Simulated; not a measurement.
# F6TlSn, r2SCAN: a self-consistent calculation at fixed positions

Program: an electronic-structure code (development build), plane waves with its own PAW datasets. The cell is a known structure type with other elements put in, then strained and with its atoms displaced. It was generated, and needn't be a real material.

## Input

Lengths are in Å, energies in eV and positions fractional. Keys for the starting density, mixing and convergence are left out.

```yaml
crystal:
  lattice:
    - [5.29653, -0.078606, -0.026528]
    - [-2.71634, 4.719425, -0.001121]
    - [0.021556, -3.134998, 4.83154]
  atoms:
    - { symbol: F, position: [0.438115, 0.242247, 0.26537] }
    - { symbol: F, position: [0.008225, 0.424594, 0.242832] }
    - { symbol: F, position: [0.811742, 0.839162, 0.233187] }
    - { symbol: F, position: [0.553261, 0.766746, 0.774514] }
    - { symbol: F, position: [0.969335, 0.551296, 0.755041] }
    - { symbol: F, position: [0.157352, 0.134766, 0.748779] }
    - { symbol: Tl, position: [0.487429, 0.985299, 0.489323] }
    - { symbol: Sn, position: [0.986411, 0.983324, 0.990079] }
kpoints:
  mp_grid: { grid: [4, 5, 4], shift: [0.0, 0.5, 0.5] }
magnetization:
  spin_polarized: false
scf:
  occupations: { method: fermi_dirac }
  lower_state_search: "off"
hamiltonian:
  pseudopotentials: { kind: paw }
  xc: r2scan
basis:
  ecutwfc: 500
```

## Result

- Free energy: -22356.7129 eV per cell, -2794.5891 eV per atom (its zero depends on the PAW datasets)
- Energy extrapolated to zero smearing: -22356.6667 eV per cell
- Valence electrons: 69
- k-points at the start of the run: 40
- Spin: not polarised

Electrons near each atom are the smooth valence density's integral over a sphere (radii in Å: F 0.96, Tl 1.40, Sn 1.40). The spheres may overlap, only waves up to 11 Å⁻¹ are summed, and the values aren't ionic charges.

| Atom | Electrons |
|---|---|
| F 1 | 6.67 |
| F 2 | 6.69 |
| F 3 | 6.75 |
| F 4 | 6.70 |
| F 5 | 6.70 |
| F 6 | 6.74 |
| Tl 7 | 10.96 |
| Sn 8 | 12.62 |

Long-wave Fourier components of the smooth valence density, as its integral over the cell times exp(-iG·r), in electrons:

| h k l | d, Å | Re | Im |
|---|---|---|---|
| 0 0 1 | 4.822 | 2.39 | -0.01 |
| 0 1 -1 | 4.460 | 8.26 | 1.49 |
| 1 -1 0 | 4.449 | 5.98 | 0.39 |
| 1 0 0 | 4.327 | 7.45 | 1.28 |
| 0 1 0 | 3.917 | 14.9 | 1.50 |
| 1 -1 1 | 3.912 | 14.5 | 1.87 |
| 1 0 -1 | 3.873 | 13.3 | 0.66 |
| 0 1 -2 | 2.870 | 17.0 | 0.39 |
| 1 -1 -1 | 2.866 | 17.6 | 0.81 |
| 1 0 1 | 2.815 | 18.5 | 3.87 |
| 1 -2 1 | 2.723 | 1.22 | -0.14 |
| 1 1 -1 | 2.654 | -3.08 | -0.42 |
| 2 -1 0 | 2.647 | 2.26 | 0.19 |
| 1 0 -2 | 2.455 | -4.73 | 2.08 |

This state isn't known to be the ground state.
